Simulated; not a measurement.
# F10Sc2B2, a composed functional: a self-consistent calculation at fixed positions

Program: an electronic-structure code (development build), plane waves with its own PAW datasets. The cell is a known structure type with other elements put in, then strained and with its atoms displaced. It was generated, and needn't be a real material.

## Input

Lengths are in Å, energies in eV and positions fractional. Keys for the starting density, mixing and convergence are left out.

```yaml
crystal:
  lattice:
    - [6.686623, 0.278597, -0.096776]
    - [0.278597, 6.563395, -0.159702]
    - [-0.057948, -0.095628, 4.101542]
  atoms:
    - { symbol: F, position: [0.335167, 0.59499, 0.222768] }
    - { symbol: F, position: [0.897967, 0.301851, 0.203526] }
    - { symbol: F, position: [0.166437, 0.899221, 0.195834] }
    - { symbol: F, position: [0.613558, 0.173852, 0.179673] }
    - { symbol: F, position: [0.678005, 0.389571, 0.793547] }
    - { symbol: F, position: [0.097095, 0.700317, 0.812171] }
    - { symbol: F, position: [0.82055, 0.093374, 0.79949] }
    - { symbol: F, position: [0.414494, 0.811673, 0.838003] }
    - { symbol: F, position: [0.258054, 0.255774, 0.661867] }
    - { symbol: F, position: [0.747843, 0.746991, 0.289583] }
    - { symbol: Sc, position: [0.245905, 0.273855, 0.198248] }
    - { symbol: Sc, position: [0.732627, 0.762706, 0.785367] }
    - { symbol: B, position: [0.254035, 0.740474, 0.989643] }
    - { symbol: B, position: [0.724724, 0.256231, 0.02901] }
kpoints:
  mp_grid: { grid: [3, 3, 5], shift: [0.5, 0.0, 0.0] }
magnetization:
  spin_polarized: false
scf:
  occupations: { method: gaussian, width: 0.0124 }
  lower_state_search: "off"
hamiltonian:
  pseudopotentials: { kind: paw }
  xc: { exchange: rpw86, correlation: pbe }
basis:
  ecutwfc: 420
```

## Result

- Free energy: -12792.2066 eV per cell, -913.7290 eV per atom (its zero depends on the PAW datasets)
- Energy extrapolated to zero smearing: -12792.2053 eV per cell
- Valence electrons: 98
- k-points at the start of the run: 23
- Spin: not polarised

Electrons near each atom are the smooth valence density's integral over a sphere (radii in Å: F 0.96, Sc 1.40, B 1.15). The spheres may overlap, only waves up to 11 Å⁻¹ are summed, and the values aren't ionic charges.

| Atom | Electrons |
|---|---|
| F 1 | 6.82 |
| F 2 | 6.86 |
| F 3 | 6.84 |
| F 4 | 7.03 |
| F 5 | 6.88 |
| F 6 | 6.91 |
| F 7 | 6.82 |
| F 8 | 6.87 |
| F 9 | 6.74 |
| F 10 | 6.73 |
| Sc 11 | 9.72 |
| Sc 12 | 9.66 |
| B 13 | 6.47 |
| B 14 | 7.53 |

Long-wave Fourier components of the smooth valence density, as its integral over the cell times exp(-iG·r), in electrons:

| h k l | d, Å | Re | Im |
|---|---|---|---|
| 1 0 0 | 6.667 | -1.56 | 1.60 |
| 0 1 0 | 6.541 | 0.53 | 0.07 |
| 1 1 0 | 4.876 | 3.40 | 2.13 |
| 1 -1 0 | 4.487 | 0.57 | 4.05 |
| 0 0 1 | 4.097 | 19.1 | -1.35 |
| 0 1 -1 | 3.546 | 11.6 | 0.10 |
| 1 0 -1 | 3.531 | 9.08 | 2.60 |
| 1 0 1 | 3.451 | -10.9 | -0.10 |
| 0 1 1 | 3.403 | -7.51 | 3.54 |
| 2 0 0 | 3.334 | -33.2 | -2.22 |
| 0 2 0 | 3.271 | -36.4 | 3.18 |
| 1 1 -1 | 3.222 | 11.1 | 0.62 |
| 2 1 0 | 3.075 | 2.59 | 1.30 |
| 1 1 1 | 3.058 | 10.1 | -0.55 |

This state isn't known to be the ground state.
